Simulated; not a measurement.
# Y4Sn2S10, r2SCAN: a self-consistent calculation at fixed positions

Program: an electronic-structure code (development build), plane waves with its own PAW datasets. The cell is a known structure type with other elements put in, at an estimated volume. It was generated, and needn't be a real material.

## Input

Lengths are in Å, energies in eV and positions fractional. Keys for the starting density, mixing and convergence are left out.

```yaml
crystal:
  lattice:
    - [7.744907, 0.0, 0.0]
    - [0.0, 11.178751, 0.0]
    - [0.0, 0.0, 3.91346]
  atoms:
    - { symbol: "Y", position: [0.43909, 0.16988, 0.5] }
    - { symbol: "Y", position: [0.56091, 0.83012, 0.5] }
    - { symbol: "Y", position: [0.93909, 0.33012, 0.5] }
    - { symbol: "Y", position: [0.06091, 0.66988, 0.5] }
    - { symbol: Sn, position: [0.0, 0.0, 0.0] }
    - { symbol: Sn, position: [0.5, 0.5, 0.0] }
    - { symbol: S, position: [0.8162, 0.0772, 0.5] }
    - { symbol: S, position: [0.1838, 0.9228, 0.5] }
    - { symbol: S, position: [0.3162, 0.4228, 0.5] }
    - { symbol: S, position: [0.6838, 0.5772, 0.5] }
    - { symbol: S, position: [0.1544, 0.20048, 0.0] }
    - { symbol: S, position: [0.8456, 0.79952, 0.0] }
    - { symbol: S, position: [0.6544, 0.29952, 0.0] }
    - { symbol: S, position: [0.3456, 0.70048, 0.0] }
    - { symbol: S, position: [0.5, 0.0, 0.0] }
    - { symbol: S, position: [0.0, 0.5, 0.0] }
kpoints:
  mp_grid: { grid: [3, 2, 5], shift: [0.5, 0.5, 0.0] }
magnetization:
  spin_polarized: false
scf:
  occupations: { method: fermi_dirac }
  lower_state_search: "off"
hamiltonian:
  pseudopotentials: { kind: paw }
  xc: r2scan
basis:
  ecutwfc: 500
```

## Result

- Free energy: -36600.6554 eV per cell, -2287.5410 eV per atom (its zero depends on the PAW datasets)
- Energy extrapolated to zero smearing: -36600.6491 eV per cell
- Valence electrons: 132
- k-points at the start of the run: 6
- Spin: not polarised

Electrons near each atom are the smooth valence density's integral over a sphere (radii in Å: Y 1.40, Sn 1.40, S 1.32). The spheres may overlap, only waves up to 11 Å⁻¹ are summed, and the values aren't ionic charges.

| Atom | Electrons |
|---|---|
| Y 1 | 8.67 |
| Y 2 | 8.67 |
| Y 3 | 8.67 |
| Y 4 | 8.67 |
| Sn 5 | 12.23 |
| Sn 6 | 12.23 |
| S 7 | 5.38 |
| S 8 | 5.38 |
| S 9 | 5.38 |
| S 10 | 5.38 |
| S 11 | 5.40 |
| S 12 | 5.40 |
| S 13 | 5.40 |
| S 14 | 5.40 |
| S 15 | 5.46 |
| S 16 | 5.46 |

Long-wave Fourier components of the smooth valence density, as its integral over the cell times exp(-iG·r), in electrons:

| h k l | d, Å | Re | Im |
|---|---|---|---|
| 1 1 0 | 6.366 | 8.66 | 0.00 |
| 1 -1 0 | 6.366 | 8.66 | 0.00 |
| 0 2 0 | 5.589 | 10.2 | 0.00 |
| 1 2 0 | 4.532 | -4.66 | 0.00 |
| 1 -2 0 | 4.532 | 4.66 | 0.00 |
| 0 0 1 | 3.913 | 0.60 | 0.00 |
| 2 0 0 | 3.873 | 30.7 | 0.00 |
| 2 1 0 | 3.659 | 7.56 | 0.00 |
| 2 -1 0 | 3.659 | -7.56 | 0.00 |
| 1 3 0 | 3.358 | 27.4 | 0.00 |
| 1 -3 0 | 3.358 | 27.4 | 0.00 |
| 1 1 1 | 3.334 | 19.1 | 0.00 |
| 1 1 -1 | 3.334 | 19.1 | 0.00 |
| 1 -1 1 | 3.334 | 19.1 | 0.00 |

This state isn't known to be the ground state.
